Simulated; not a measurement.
# Sn2Mn3Y, a composed functional: a self-consistent calculation at fixed positions

Program: an electronic-structure code (development build), plane waves with its own PAW datasets. The cell is a known structure type with other elements put in, at an estimated volume. It was generated, and needn't be a real material.

## Input

Lengths are in Å, energies in eV and positions fractional. Keys for the starting density, mixing and convergence are left out.

```yaml
crystal:
  lattice:
    - [2.994903, 5.187321, 0.0]
    - [-2.994903, 5.187321, 0.0]
    - [0.0, 0.0, 3.608677]
  atoms:
    - { symbol: Sn, position: [0.3333, 0.3334, 0.0] }
    - { symbol: Sn, position: [0.6666, 0.6667, 0.0] }
    - { symbol: Mn, position: [0.5, 0.5, 0.5], spin: 4.5 }
    - { symbol: Mn, position: [0.5, 0.0, 0.5], spin: 4.5 }
    - { symbol: Mn, position: [0.0, 0.5, 0.5], spin: 4.5 }
    - { symbol: "Y", position: [0.0, 0.0, 0.0] }
kpoints:
  mp_grid: { grid: [2, 2, 3], shift: [0, 0, 0] }
magnetization:
  spin_polarized: true
scf:
  occupations: { method: methfessel_paxton, width: 0.0132 }
hamiltonian:
  pseudopotentials: { kind: paw }
  xc:
    exchange: pbe
    correlation: pbe
    exx: { coeff: 0.187, omega: 0.272 }
basis:
  ecutwfc: 420
```

## Result

The hybrid ran on the mesh above. Its free energy and density were then corrected to a 4×4×5 mesh, by adding the change that a PBE run showed between the two meshes.

- Free energy: -27598.3885 eV per cell, -4599.7314 eV per atom (its zero depends on the PAW datasets)
- Valence electrons: 84
- k-points at the start of the run: 6
- Spin: collinear
- Total spin moment of the cell: about 7.4 μB

Electrons near each atom are the smooth valence density's integral over a sphere (radii in Å: Sn 1.40, Mn 1.40, Y 1.40). The spheres may overlap, only waves up to 11 Å⁻¹ are summed, and the values aren't ionic charges. The spin moments are the program's own, from other spheres that don't overlap.

| Atom | Electrons | Spin moment, μB |
|---|---|---|
| Sn 1 | 12.82 | -0.12 |
| Sn 2 | 12.82 | -0.12 |
| Mn 3 | 14.61 | 3.53 |
| Mn 4 | 14.61 | 3.51 |
| Mn 5 | 14.61 | 3.51 |
| Y 6 | 8.71 | -0.37 |

Long-wave Fourier components of the smooth valence density, as its integral over the cell times exp(-iG·r), in electrons:

| h k l | d, Å | Re | Im |
|---|---|---|---|
| 0 1 0 | 5.187 | -16.3 | 0.00 |
| 1 0 0 | 5.187 | -16.3 | 0.00 |
| 1 1 0 | 5.187 | -16.3 | 0.00 |
| 0 0 1 | 3.609 | -9.56 | 0.00 |
| 1 -1 0 | 2.995 | 11.1 | 0.01 |
| 1 2 0 | 2.995 | 11.1 | -0.01 |
| 2 1 0 | 2.995 | 11.1 | 0.01 |
| 0 1 1 | 2.962 | 7.31 | 0.00 |
| 0 1 -1 | 2.962 | 7.31 | 0.00 |
| 1 0 1 | 2.962 | 7.31 | 0.00 |
| 1 0 -1 | 2.962 | 7.31 | 0.00 |
| 1 1 1 | 2.962 | 7.36 | 0.00 |
| 1 1 -1 | 2.962 | 7.36 | 0.00 |
| 0 2 0 | 2.594 | 25.3 | 0.00 |

This state isn't known to be the ground state.
